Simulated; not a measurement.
# Sb2Au2Na4, a composed functional: a self-consistent calculation at fixed positions

Program: an electronic-structure code (development build), plane waves with its own PAW datasets. The cell is a known structure type with other elements put in, at an estimated volume, with no exact symmetry. It was generated, and needn't be a real material.

## Input

Lengths are in Å, energies in eV and positions fractional. Keys for the starting density, mixing and convergence are left out.

```yaml
crystal:
  lattice:
    - [4.69978239, 3.83045073, 0.02973422]
    - [4.65534292, -3.7759199, -0.01510966]
    - [-0.00920584, -0.03463796, -5.88473443]
  atoms:
    - { symbol: Sb, position: [0.225618, 0.766529, 0.751131] }
    - { symbol: Sb, position: [0.822866, 0.209543, 0.23329] }
    - { symbol: Au, position: [0.488049, 0.479854, 0.961453] }
    - { symbol: Au, position: [0.492252, 0.505645, 0.467829] }
    - { symbol: Na, position: [0.646094, 0.872467, 0.792383] }
    - { symbol: Na, position: [0.372405, 0.011738, 0.200028] }
    - { symbol: Na, position: [0.01413, 0.631786, 0.208724] }
    - { symbol: Na, position: [0.981527, 0.295124, 0.764525] }
kpoints:
  mp_grid: { grid: [3, 3, 3], shift: [0.0, 0.5, 0.0] }
magnetization:
  spin_polarized: false
scf:
  occupations: { method: fermi_dirac }
  lower_state_search: "off"
hamiltonian:
  pseudopotentials: { kind: paw }
  xc: { exchange: rpbe, correlation: lda }
basis:
  ecutwfc: 420
```

## Result

- Free energy: -45621.6537 eV per cell, -5702.7067 eV per atom (its zero depends on the PAW datasets)
- Energy extrapolated to zero smearing: -45621.6514 eV per cell
- Valence electrons: 104
- k-points at the start of the run: 14
- Spin: not polarised

Electrons near each atom are the smooth valence density's integral over a sphere (radii in Å: Sb 1.40, Au 1.40, Na 1.40). The spheres may overlap, only waves up to 11 Å⁻¹ are summed, and the values aren't ionic charges.

| Atom | Electrons |
|---|---|
| Sb 1 | 13.42 |
| Sb 2 | 13.23 |
| Au 3 | 18.02 |
| Au 4 | 17.90 |
| Na 5 | 8.32 |
| Na 6 | 8.23 |
| Na 7 | 8.26 |
| Na 8 | 8.25 |

Long-wave Fourier components of the smooth valence density, as the integral over the cell of the density times exp(-iG·r), in electrons:

| h k l | d, Å | Re | Im |
|---|---|---|---|
| 1 0 0 | 5.935 | -20.0 | -2.39 |
| 0 0 1 | 5.884 | 8.70 | 1.03 |
| 0 1 0 | 5.868 | -22.6 | 2.19 |
| 1 1 0 | 4.677 | 34.9 | -4.21 |
| 1 0 -1 | 4.202 | -8.59 | 3.48 |
| 0 1 1 | 4.170 | -12.0 | -2.85 |
| 1 0 1 | 4.156 | 9.49 | -2.63 |
| 0 1 -1 | 4.140 | 17.4 | 0.04 |
| 1 -1 0 | 3.803 | -2.26 | 8.15 |
| 1 1 -1 | 3.667 | -7.98 | -0.18 |
| 1 1 1 | 3.656 | 0.01 | 3.78 |
| 1 -1 -1 | 3.211 | 9.51 | -7.24 |
| 1 -1 1 | 3.177 | -16.6 | 4.39 |
| 2 0 0 | 2.968 | 20.4 | 7.84 |

This state isn't known to be the ground state.
